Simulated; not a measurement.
# Te4In4Br4, PBEsol: a self-consistent calculation at fixed positions

Program: an electronic-structure code (development build), plane waves with its own PAW datasets. The cell is a slab in vacuum. It was generated, and needn't be a real material.

## Input

Lengths are in Å, energies in eV and positions fractional. Keys for the starting density, mixing and convergence are left out.

```yaml
crystal:
  lattice:
    - [7.979096, 0.0, 0.0]
    - [-0.020159, 8.310598, 0.0]
    - [0.0, 0.0, 23.46218033]
  atoms:
    - { symbol: Te, position: [0.147317, 0.427167, 0.36228517] }
    - { symbol: Te, position: [0.614236, 0.486282, 0.63771483] }
    - { symbol: Te, position: [0.872297, 0.729967, 0.50280281] }
    - { symbol: Te, position: [0.394547, 0.151507, 0.49869111] }
    - { symbol: In, position: [0.296787, 0.141298, 0.38420095] }
    - { symbol: In, position: [0.841662, 0.686388, 0.60618373] }
    - { symbol: In, position: [0.692966, 0.081527, 0.45009799] }
    - { symbol: In, position: [0.205263, 0.871523, 0.53070471] }
    - { symbol: Br, position: [0.068531, 0.899373, 0.37102572] }
    - { symbol: Br, position: [0.558292, 0.963409, 0.63659815] }
    - { symbol: Br, position: [0.942178, 0.283775, 0.48784404] }
    - { symbol: Br, position: [0.388588, 0.607191, 0.49467552] }
kpoints:
  mp_grid: { grid: [3, 2, 1], shift: [0.0, 0.0, 0.0] }
magnetization:
  spin_polarized: false
scf:
  occupations: { method: gaussian, width: 0.1096 }
  lower_state_search: "off"
hamiltonian:
  pseudopotentials: { kind: paw }
  xc: pbesol
efield:
  axis: 3
  dipole_correction: true
basis:
  ecutwfc: 420
```

## Result

- Free energy: -60650.8486 eV per cell, -5054.2374 eV per atom (its zero depends on the PAW datasets)
- Energy extrapolated to zero smearing: -60650.7928 eV per cell
- Valence electrons: 144
- k-points at the start of the run: 4
- Spin: not polarised

Electrons near each atom are the smooth valence density's integral over a sphere (radii in Å: Te 1.40, In 1.40, Br 1.40). The spheres may overlap, only waves up to 11 Å⁻¹ are summed, and the values aren't ionic charges.

| Atom | Electrons |
|---|---|
| Te 1 | 13.95 |
| Te 2 | 13.99 |
| Te 3 | 14.08 |
| Te 4 | 14.08 |
| In 5 | 11.36 |
| In 6 | 11.54 |
| In 7 | 11.31 |
| In 8 | 11.25 |
| Br 9 | 5.97 |
| Br 10 | 5.90 |
| Br 11 | 5.96 |
| Br 12 | 5.95 |

Long-wave Fourier components of the smooth valence density, as the integral over the cell of the density times exp(-iG·r), in electrons:

| h k l | d, Å | Re | Im |
|---|---|---|---|
| 0 0 1 | 23.462 | -120 | -2.46 |
| 0 0 2 | 11.731 | 63.3 | 4.11 |
| 0 1 0 | 8.311 | 5.02 | 2.18 |
| 1 0 0 | 7.979 | -0.68 | -4.32 |
| 0 1 1 | 7.834 | -28.5 | -12.5 |
| 0 1 -1 | 7.834 | 9.59 | 5.82 |
| 0 0 3 | 7.821 | -11.6 | -4.37 |
| 1 0 1 | 7.554 | -27.9 | -12.5 |
| 1 0 -1 | 7.554 | 27.9 | 18.7 |
| 0 1 2 | 6.781 | 47.9 | 20.1 |
| 0 1 -2 | 6.781 | -10.5 | -8.46 |
| 1 0 2 | 6.598 | 36.3 | 16.5 |
| 1 0 -2 | 6.598 | -33.8 | -17.8 |
| 0 0 4 | 5.865 | -7.66 | 3.25 |

This state isn't known to be the ground state.
